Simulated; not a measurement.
# MgPd, PBE: a self-consistent calculation at fixed positions

Program: an electronic-structure code (development build), plane waves with its own PAW datasets. The cell is a known structure type with other elements put in, then strained and with its atoms displaced. It was generated, and needn't be a real material.

## Input

Lengths are in Å, energies in eV and positions fractional. Keys for the starting density, mixing and convergence are left out.

```yaml
crystal:
  lattice:
    - [3.083017, 0.001789, -0.027144]
    - [0.001789, 3.165496, -0.047782]
    - [-0.027144, -0.047782, 3.093753]
  atoms:
    - { symbol: Mg, position: [0.929088, 0.964631, 0.984848] }
    - { symbol: Pd, position: [0.498815, 0.47306, 0.523419] }
kpoints:
  mp_grid: { grid: [6, 6, 6], shift: [0.5, 0.0, 0.5] }
magnetization:
  spin_polarized: false
scf:
  occupations: { method: fermi_dirac }
  lower_state_search: "off"
hamiltonian:
  pseudopotentials: { kind: paw }
  xc: pbe
basis:
  ecutwfc: 420
```

## Result

- Free energy: -8897.9178 eV per cell, -4448.9589 eV per atom (its zero depends on the PAW datasets)
- Energy extrapolated to zero smearing: -8897.9115 eV per cell
- Valence electrons: 28
- k-points at the start of the run: 108
- Spin: not polarised

Electrons near each atom are the smooth valence density's integral over a sphere (radii in Å: Mg 1.40, Pd 1.40). The spheres may overlap, only waves up to 11 Å⁻¹ are summed, and the values aren't ionic charges.

| Atom | Electrons |
|---|---|
| Mg 1 | 9.38 |
| Pd 2 | 17.39 |

Long-wave Fourier components of the smooth valence density, as its integral over the cell times exp(-iG·r), in electrons:

| h k l | d, Å | Re | Im |
|---|---|---|---|
| 0 1 0 | 3.164 | -4.86 | -0.43 |
| 0 0 1 | 3.092 | -4.63 | 2.46 |
| 1 0 0 | 3.083 | -5.42 | 3.06 |
| 0 1 -1 | 2.246 | 14.3 | 3.47 |
| 1 1 0 | 2.209 | 13.1 | 5.25 |
| 1 -1 0 | 2.207 | 14.3 | -0.02 |
| 1 0 -1 | 2.203 | 14.1 | 3.39 |
| 0 1 1 | 2.179 | 14.0 | 2.06 |
| 1 0 1 | 2.164 | 13.3 | 1.94 |
| 1 1 -1 | 1.827 | -1.49 | 0.91 |
| 1 -1 1 | 1.804 | -0.84 | 3.57 |
| 1 -1 -1 | 1.789 | -0.85 | 0.77 |
| 1 1 1 | 1.769 | -2.18 | 3.47 |
| 0 2 0 | 1.582 | 8.85 | 3.66 |

This state isn't known to be the ground state.
